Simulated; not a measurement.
# P8Li2, HSE06: a self-consistent calculation at fixed positions

Program: an electronic-structure code (development build), plane waves with its own PAW datasets. The cell is a known structure type with other elements put in, then strained and with its atoms displaced. It was generated, and needn't be a real material.

## Input

Lengths are in Å, energies in eV and positions fractional. Keys for the starting density, mixing and convergence are left out.

```yaml
crystal:
  lattice:
    - [5.144033, -0.001802, 0.000101]
    - [2.573901, -5.379228, -0.000988]
    - [2.048499, -0.001755, -5.374684]
  atoms:
    - { symbol: P, position: [0.49446, 0.549659, 0.830472] }
    - { symbol: P, position: [0.953324, 0.541427, 0.684104] }
    - { symbol: P, position: [0.499703, 0.449893, 0.185752] }
    - { symbol: P, position: [0.047002, 0.449207, 0.319803] }
    - { symbol: Li, position: [0.057113, 0.88681, 0.731336] }
    - { symbol: Li, position: [0.942968, 0.141074, 0.252456] }
    - { symbol: P, position: [0.353738, 0.814745, 0.331452] }
    - { symbol: P, position: [0.844091, 0.793162, 0.175574] }
    - { symbol: P, position: [0.64647, 0.192125, 0.672174] }
    - { symbol: P, position: [0.192729, 0.172458, 0.801823] }
kpoints:
  mp_grid: { grid: [3, 2, 2], shift: [0, 0, 0] }
magnetization:
  spin_polarized: false
scf:
  occupations: { method: fermi_dirac, width: 0.022 }
hamiltonian:
  pseudopotentials: { kind: paw }
  xc: hse06
basis:
  ecutwfc: 420
```

## Result

The hybrid ran on the mesh above. Its free energy and density were then corrected to a 4×4×4 mesh, by adding the change that a PBE run showed between the two meshes.

- Free energy: -6457.9570 eV per cell, -645.7957 eV per atom (its zero depends on the PAW datasets)
- Valence electrons: 46
- k-points at the start of the run: 8
- Spin: not polarised

Electrons near each atom are the smooth valence density's integral over a sphere (radii in Å: P 1.39, Li 1.40). The spheres may overlap, only waves up to 11 Å⁻¹ are summed, and the values aren't ionic charges.

| Atom | Electrons |
|---|---|
| P 1 | 5.12 |
| P 2 | 5.10 |
| P 3 | 5.13 |
| P 4 | 5.24 |
| Li 5 | 3.73 |
| Li 6 | 3.63 |
| P 7 | 4.66 |
| P 8 | 4.74 |
| P 9 | 4.76 |
| P 10 | 4.73 |

Long-wave Fourier components of the smooth valence density, as its integral over the cell times exp(-iG·r), in electrons:

| h k l | d, Å | Re | Im |
|---|---|---|---|
| 0 1 0 | 5.378 | -4.75 | -0.30 |
| 0 0 1 | 5.375 | -0.84 | 0.10 |
| 1 1 0 | 4.389 | 3.10 | -0.48 |
| 1 0 0 | 4.388 | 3.25 | -0.45 |
| 1 1 1 | 4.119 | 0.79 | 0.36 |
| 1 0 1 | 4.117 | -1.44 | -0.03 |
| 0 1 1 | 3.803 | 2.22 | 1.14 |
| 0 1 -1 | 3.801 | -3.32 | -0.41 |
| 1 1 -1 | 2.960 | 1.84 | 0.11 |
| 1 0 -1 | 2.960 | -2.37 | 0.42 |
| 1 2 0 | 2.875 | 1.76 | -0.54 |
| 1 -1 0 | 2.873 | 1.81 | -0.52 |
| 1 2 1 | 2.795 | -9.64 | 0.25 |
| 1 -1 1 | 2.793 | 9.11 | 0.22 |

This state isn't known to be the ground state.
